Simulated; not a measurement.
# Sc4In2Ni4, PBE: a self-consistent calculation at fixed positions

Program: an electronic-structure code (development build), plane waves with its own PAW datasets. The cell is a known structure type with other elements put in, then strained and with its atoms displaced. It was generated, and needn't be a real material.

## Input

Lengths are in Å, energies in eV and positions fractional. Keys for the starting density, mixing and convergence are left out.

```yaml
crystal:
  lattice:
    - [7.280737, 0.0764, -0.018405]
    - [0.0764, 7.214464, -0.036769]
    - [-0.008771, -0.017522, 3.492858]
  atoms:
    - { symbol: Sc, position: [0.168508, 0.664325, 0.491731] }
    - { symbol: Sc, position: [0.339501, 0.15385, 0.509546] }
    - { symbol: Sc, position: [0.839936, 0.336526, 0.49638] }
    - { symbol: Sc, position: [0.662953, 0.829323, 0.50536] }
    - { symbol: In, position: [0.996121, 0.019447, 0.990866] }
    - { symbol: In, position: [0.502547, 0.502203, 0.011456] }
    - { symbol: Ni, position: [0.366708, 0.876898, 0.996422] }
    - { symbol: Ni, position: [0.120231, 0.368959, 0.979285] }
    - { symbol: Ni, position: [0.625182, 0.135183, 0.001837] }
    - { symbol: Ni, position: [0.890389, 0.630204, 0.970252] }
kpoints:
  mp_grid: { grid: [3, 3, 5], shift: [0.0, 0.5, 0.5] }
magnetization:
  spin_polarized: false
scf:
  occupations: { method: fermi_dirac, width: 0.1278 }
  lower_state_search: "off"
hamiltonian:
  pseudopotentials: { kind: paw }
  xc: pbe
basis:
  ecutwfc: 420
```

## Result

- Free energy: -43102.9270 eV per cell, -4310.2927 eV per atom (its zero depends on the PAW datasets)
- Energy extrapolated to zero smearing: -43102.6849 eV per cell
- Valence electrons: 142
- k-points at the start of the run: 23
- Spin: not polarised

Electrons near each atom are the smooth valence density's integral over a sphere (radii in Å: Sc 1.40, In 1.40, Ni 1.38). The spheres may overlap, only waves up to 11 Å⁻¹ are summed, and the values aren't ionic charges.

| Atom | Electrons |
|---|---|
| Sc 1 | 9.52 |
| Sc 2 | 9.56 |
| Sc 3 | 9.55 |
| Sc 4 | 9.47 |
| In 5 | 11.53 |
| In 6 | 11.49 |
| Ni 7 | 17.61 |
| Ni 8 | 17.63 |
| Ni 9 | 17.59 |
| Ni 10 | 17.60 |

Long-wave Fourier components of the smooth valence density, as its integral over the cell times exp(-iG·r), in electrons:

| h k l | d, Å | Re | Im |
|---|---|---|---|
| 1 0 0 | 7.279 | 1.85 | -1.17 |
| 0 1 0 | 7.213 | 0.29 | -1.65 |
| 1 1 0 | 5.178 | -18.9 | -1.42 |
| 1 -1 0 | 5.071 | -22.1 | -0.58 |
| 2 0 0 | 3.640 | 6.39 | 0.30 |
| 0 2 0 | 3.607 | 0.31 | -2.92 |
| 0 0 1 | 3.493 | 46.7 | 4.81 |
| 2 1 0 | 3.277 | -24.0 | 0.49 |
| 1 2 0 | 3.259 | 18.0 | -3.24 |
| 2 -1 0 | 3.222 | 17.1 | 3.26 |
| 1 -2 0 | 3.205 | -19.5 | -0.82 |
| 0 1 -1 | 3.156 | 0.82 | -0.81 |
| 1 0 -1 | 3.155 | 1.74 | -4.53 |
| 1 0 1 | 3.143 | 1.56 | 2.87 |

This state isn't known to be the ground state.
